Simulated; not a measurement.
# CuO2Ca2Br2, PBE: a self-consistent calculation at fixed positions

Program: an electronic-structure code (development build), plane waves with its own PAW datasets. The cell is disordered. It was generated, and needn't be a real material.

## Input

Lengths are in Å, energies in eV and positions fractional. Keys for the starting density, mixing and convergence are left out.

```yaml
crystal:
  lattice:
    - [4.924203, -0.682207, 0.114531]
    - [0.936795, 4.865514, -0.725123]
    - [-0.513314, 0.106576, 5.576073]
  atoms:
    - { symbol: Cu, position: [0.867721, 0.819129, 0.588785] }
    - { symbol: O, position: [0.631361, 0.436786, 0.388929] }
    - { symbol: O, position: [0.151132, 0.505554, 0.454793] }
    - { symbol: Ca, position: [0.600982, 0.780576, 0.080043] }
    - { symbol: Ca, position: [0.362065, 0.103448, 0.604495] }
    - { symbol: Br, position: [0.830562, 0.25058, 0.924392] }
    - { symbol: Br, position: [0.299026, 0.290381, 0.122004] }
kpoints:
  mp_grid: { grid: [4, 4, 3], shift: [0.5, 0.5, 0.0] }
magnetization:
  spin_polarized: false
scf:
  occupations: { method: fermi_dirac }
  lower_state_search: "off"
hamiltonian:
  pseudopotentials: { kind: paw }
  xc: pbe
basis:
  ecutwfc: 420
```

## Result

- Free energy: -16957.1719 eV per cell, -2422.4531 eV per atom (its zero depends on the PAW datasets)
- Energy extrapolated to zero smearing: -16957.1064 eV per cell
- Valence electrons: 65
- k-points at the start of the run: 24
- Spin: not polarised

Electrons near each atom are the smooth valence density's integral over a sphere (radii in Å: Cu 1.40, O 0.95, Ca 1.40, Br 1.40). The spheres may overlap, only waves up to 11 Å⁻¹ are summed, and the values aren't ionic charges.

| Atom | Electrons |
|---|---|
| Cu 1 | 18.30 |
| O 2 | 5.39 |
| O 3 | 5.46 |
| Ca 4 | 8.45 |
| Ca 5 | 8.48 |
| Br 6 | 6.24 |
| Br 7 | 6.27 |

Long-wave Fourier components of the smooth valence density, as its integral over the cell times exp(-iG·r), in electrons:

| h k l | d, Å | Re | Im |
|---|---|---|---|
| 0 0 1 | 5.532 | -15.3 | 3.91 |
| 1 0 0 | 4.956 | 0.76 | 10.6 |
| 0 1 0 | 4.952 | 2.84 | 6.33 |
| 0 1 -1 | 3.977 | 3.08 | -20.2 |
| 1 0 -1 | 3.815 | -5.61 | -9.76 |
| 1 0 1 | 3.579 | -13.6 | 7.24 |
| 1 1 0 | 3.574 | -15.1 | 10.9 |
| 0 1 1 | 3.457 | -4.87 | 2.78 |
| 1 -1 0 | 3.437 | 16.0 | -4.33 |
| 1 1 -1 | 3.226 | 12.3 | -13.3 |
| 1 -1 1 | 2.991 | -2.42 | 16.0 |
| 1 -1 -1 | 2.853 | -13.5 | 9.84 |
| 1 1 1 | 2.819 | -1.80 | -19.0 |
| 0 0 2 | 2.766 | 16.2 | -16.1 |

This state isn't known to be the ground state.
